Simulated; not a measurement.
# InOH2S2, Hartree-Fock: a self-consistent calculation at fixed positions

Program: an electronic-structure code (development build), plane waves with its own PAW datasets. The system is an isolated atom, molecule or cluster in a periodic box.

## Input

Lengths are in Å, energies in eV and positions fractional. Keys for the starting density, mixing and convergence are left out.

```yaml
crystal:
  lattice:
    - [13.38492, 0.0, 0.0]
    - [0.0, 13.38492, 0.0]
    - [0.0, 0.0, 13.38492]
  atoms:
    - { symbol: In, position: [0.5, 0.5, 0.5] }
    - { symbol: O, position: [0.655561461, 0.5, 0.5] }
    - { symbol: H, position: [0.699043231, 0.5, 0.557975693] }
    - { symbol: H, position: [0.699043231, 0.5, 0.442024307] }
    - { symbol: S, position: [0.414540803, 0.648019671, 0.5] }
    - { symbol: S, position: [0.414540803, 0.351980329, 0.5] }
kpoints:
  mp_grid: { grid: [1, 1, 1], shift: [0, 0, 0] }
magnetization:
  spin_polarized: false
scf:
  occupations: { method: fermi_dirac }
hamiltonian:
  pseudopotentials: { kind: paw }
  xc: hf
total_charge: -1
basis:
  ecutwfc: 420
```

## Result

- Free energy: -7907.0425 eV per cell, -1317.8404 eV per atom (its zero depends on the PAW datasets)
- Valence electrons: 34
- k-points at the start of the run: 1
- Spin: not polarised

Electrons near each atom are the smooth valence density's integral over a sphere (radii in Å: In 1.40, O 0.95, H 0.66, S 1.32). The spheres may overlap, only waves up to 11 Å⁻¹ are summed, and the values aren't ionic charges.

| Atom | Electrons |
|---|---|
| In 1 | 11.61 |
| O 2 | 6.09 |
| H 3 | 1.03 |
| H 4 | 1.03 |
| S 5 | 5.27 |
| S 6 | 5.27 |

Long-wave Fourier components of the smooth valence density, as its integral over the cell times exp(-iG·r), in electrons:

| h k l | d, Å | Re | Im |
|---|---|---|---|
| 0 0 1 | 13.385 | -32.6 | 0.00 |
| 0 1 0 | 13.385 | -27.4 | 0.00 |
| 1 0 0 | 13.385 | -27.3 | -0.19 |
| 0 1 1 | 9.465 | 26.4 | 0.00 |
| 0 1 -1 | 9.465 | 26.4 | 0.00 |
| 1 0 1 | 9.465 | 26.2 | 0.00 |
| 1 0 -1 | 9.465 | 26.2 | 0.00 |
| 1 1 0 | 9.465 | 21.9 | -2.49 |
| 1 -1 0 | 9.465 | 21.9 | -2.49 |
| 1 1 1 | 7.728 | -21.1 | 2.53 |
| 1 1 -1 | 7.728 | -21.1 | 2.53 |
| 1 -1 1 | 7.728 | -21.1 | 2.53 |
| 1 -1 -1 | 7.728 | -21.1 | 2.53 |
| 0 0 2 | 6.692 | 29.1 | 0.00 |

This state isn't known to be the ground state.
